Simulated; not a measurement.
# Tl4C4O3SrHf, PBEsol: a self-consistent calculation at fixed positions

Program: an electronic-structure code (development build), plane waves with its own PAW datasets. The cell is a stack of two films. It was generated, and needn't be a real material.

## Input

Lengths are in Å, energies in eV and positions fractional. Keys for the starting density, mixing and convergence are left out.

```yaml
crystal:
  lattice:
    - [4.064888, 0.004673, 0.065831]
    - [0.004673, 4.042039, 0.007961]
    - [0.330862, 0.040013, 20.10936]
  atoms:
    - { symbol: Tl, position: [0.477006, 0.519288, 0.048648] }
    - { symbol: Tl, position: [0.522433, 0.545741, 0.240955] }
    - { symbol: Tl, position: [0.505732, 0.533356, 0.431797] }
    - { symbol: Tl, position: [0.514302, 0.520465, 0.616545] }
    - { symbol: C, position: [0.032165, 0.032362, 0.142092] }
    - { symbol: C, position: [0.007479, 0.056907, 0.332022] }
    - { symbol: C, position: [0.022946, 0.054338, 0.52479] }
    - { symbol: C, position: [0.995539, 0.059644, 0.713093] }
    - { symbol: O, position: [0.9644, 0.777019, 0.923529] }
    - { symbol: O, position: [0.973822, 0.265038, 0.818716] }
    - { symbol: O, position: [0.463222, 0.274919, 0.926087] }
    - { symbol: Sr, position: [0.46937, 0.766455, 0.818648] }
    - { symbol: Hf, position: [0.950313, 0.240796, 0.923135] }
kpoints:
  mp_grid: { grid: [5, 5, 1], shift: [0.5, 0.5, 0.5] }
magnetization:
  spin_polarized: false
scf:
  occupations: { method: methfessel_paxton, width: 0.1801 }
  lower_state_search: "off"
hamiltonian:
  pseudopotentials: { kind: paw }
  xc: pbesol
basis:
  ecutwfc: 420
```

## Result

- Free energy: -66921.2039 eV per cell, -5147.7849 eV per atom (its zero depends on the PAW datasets)
- Energy extrapolated to zero smearing: -66921.2065 eV per cell
- Valence electrons: 122
- k-points at the start of the run: 13
- Spin: not polarised

Electrons near each atom are the smooth valence density's integral over a sphere (radii in Å: Tl 1.40, C 1.06, O 0.95, Sr 1.40, Hf 1.40). The spheres may overlap, only waves up to 11 Å⁻¹ are summed, and the values aren't ionic charges.

| Atom | Electrons |
|---|---|
| Tl 1 | 11.13 |
| Tl 2 | 11.07 |
| Tl 3 | 11.07 |
| Tl 4 | 11.07 |
| C 5 | 2.91 |
| C 6 | 2.90 |
| C 7 | 2.91 |
| C 8 | 2.94 |
| O 9 | 5.77 |
| O 10 | 5.54 |
| O 11 | 5.73 |
| Sr 12 | 7.94 |
| Hf 13 | 24.64 |

Long-wave Fourier components of the smooth valence density, as its integral over the cell times exp(-iG·r), in electrons:

| h k l | d, Å | Re | Im |
|---|---|---|---|
| 0 0 1 | 20.101 | 27.5 | 16.2 |
| 0 0 2 | 10.051 | 15.8 | 26.7 |
| 0 0 3 | 6.700 | -1.01 | 28.7 |
| 0 0 4 | 5.025 | -11.2 | 18.4 |
| 1 0 0 | 4.063 | -5.55 | 5.92 |
| 0 1 0 | 4.042 | -22.5 | -16.2 |
| 0 0 5 | 4.020 | -4.91 | -6.38 |
| 1 0 1 | 4.008 | 16.5 | 19.3 |
| 0 1 1 | 3.966 | 14.9 | -9.42 |
| 0 1 -1 | 3.960 | -7.26 | -25.3 |
| 1 0 -1 | 3.958 | 21.8 | -12.4 |
| 1 0 2 | 3.811 | -1.20 | 21.9 |
| 0 1 2 | 3.755 | 9.37 | -4.74 |
| 0 1 -2 | 3.745 | -21.8 | -17.8 |

This state isn't known to be the ground state.
